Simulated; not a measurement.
# O6Zr2Te2, a composed functional: a self-consistent calculation at fixed positions

Program: an electronic-structure code (development build), plane waves with its own PAW datasets. The cell is a known structure type with other elements put in, at an estimated volume. It was generated, and needn't be a real material.

## Input

Lengths are in Å, energies in eV and positions fractional. Keys for the starting density, mixing and convergence are left out.

```yaml
crystal:
  lattice:
    - [4.236189, 0.0, 0.0]
    - [0.0, 5.433989, 0.0]
    - [-1.83396, 0.0, 6.231276]
  atoms:
    - { symbol: O, position: [0.179, 0.012, 0.326] }
    - { symbol: O, position: [0.821, 0.512, 0.674] }
    - { symbol: O, position: [0.821, 0.988, 0.674] }
    - { symbol: O, position: [0.179, 0.488, 0.326] }
    - { symbol: O, position: [0.657, 0.25, 0.108] }
    - { symbol: O, position: [0.343, 0.75, 0.892] }
    - { symbol: Zr, position: [0.3382, 0.25, 0.6888] }
    - { symbol: Zr, position: [0.6618, 0.75, 0.3112] }
    - { symbol: Te, position: [0.0704, 0.25, 0.1488] }
    - { symbol: Te, position: [0.9296, 0.75, 0.8512] }
kpoints:
  mp_grid: { grid: [3, 2, 2], shift: [0, 0, 0] }
magnetization:
  spin_polarized: false
scf:
  occupations: { method: fermi_dirac, width: 0.0105 }
hamiltonian:
  pseudopotentials: { kind: paw }
  xc:
    exchange: pbe
    correlation: pbe
    exx: { coeff: 0.134, omega: 0.208 }
basis:
  ecutwfc: 420
```

## Result

The hybrid ran on the mesh above. Its free energy and density were then corrected to a 5×4×3 mesh, by adding the change that a PBE run showed between the two meshes.

- Free energy: -25728.3231 eV per cell, -2572.8323 eV per atom (its zero depends on the PAW datasets)
- Valence electrons: 92
- k-points at the start of the run: 8
- Spin: not polarised

Electrons near each atom are the smooth valence density's integral over a sphere (radii in Å: O 0.95, Zr 1.40, Te 1.40). The spheres may overlap, only waves up to 11 Å⁻¹ are summed, and the values aren't ionic charges.

| Atom | Electrons |
|---|---|
| O 1 | 5.91 |
| O 2 | 5.91 |
| O 3 | 5.91 |
| O 4 | 5.91 |
| O 5 | 5.91 |
| O 6 | 5.91 |
| Zr 7 | 9.69 |
| Zr 8 | 9.69 |
| Te 9 | 16.32 |
| Te 10 | 16.32 |

Long-wave Fourier components of the smooth valence density, as its integral over the cell times exp(-iG·r), in electrons:

| h k l | d, Å | Re | Im |
|---|---|---|---|
| 0 0 1 | 6.231 | 7.41 | 0.00 |
| 0 1 1 | 4.096 | -11.7 | 0.00 |
| 0 1 -1 | 4.096 | 11.7 | 0.00 |
| 1 0 0 | 4.064 | 15.8 | 0.00 |
| 1 0 -1 | 3.953 | 13.6 | 0.00 |
| 1 1 0 | 3.254 | -12.8 | 0.00 |
| 1 -1 0 | 3.254 | 12.8 | 0.00 |
| 1 1 -1 | 3.196 | 23.0 | 0.00 |
| 1 -1 -1 | 3.196 | -23.0 | 0.00 |
| 0 0 2 | 3.116 | -22.5 | 0.00 |
| 1 0 1 | 3.034 | -1.78 | 0.00 |
| 1 0 -2 | 2.899 | -11.9 | 0.00 |
| 0 2 0 | 2.717 | -19.6 | 0.00 |
| 0 1 2 | 2.703 | -30.4 | 0.00 |

This state isn't known to be the ground state.
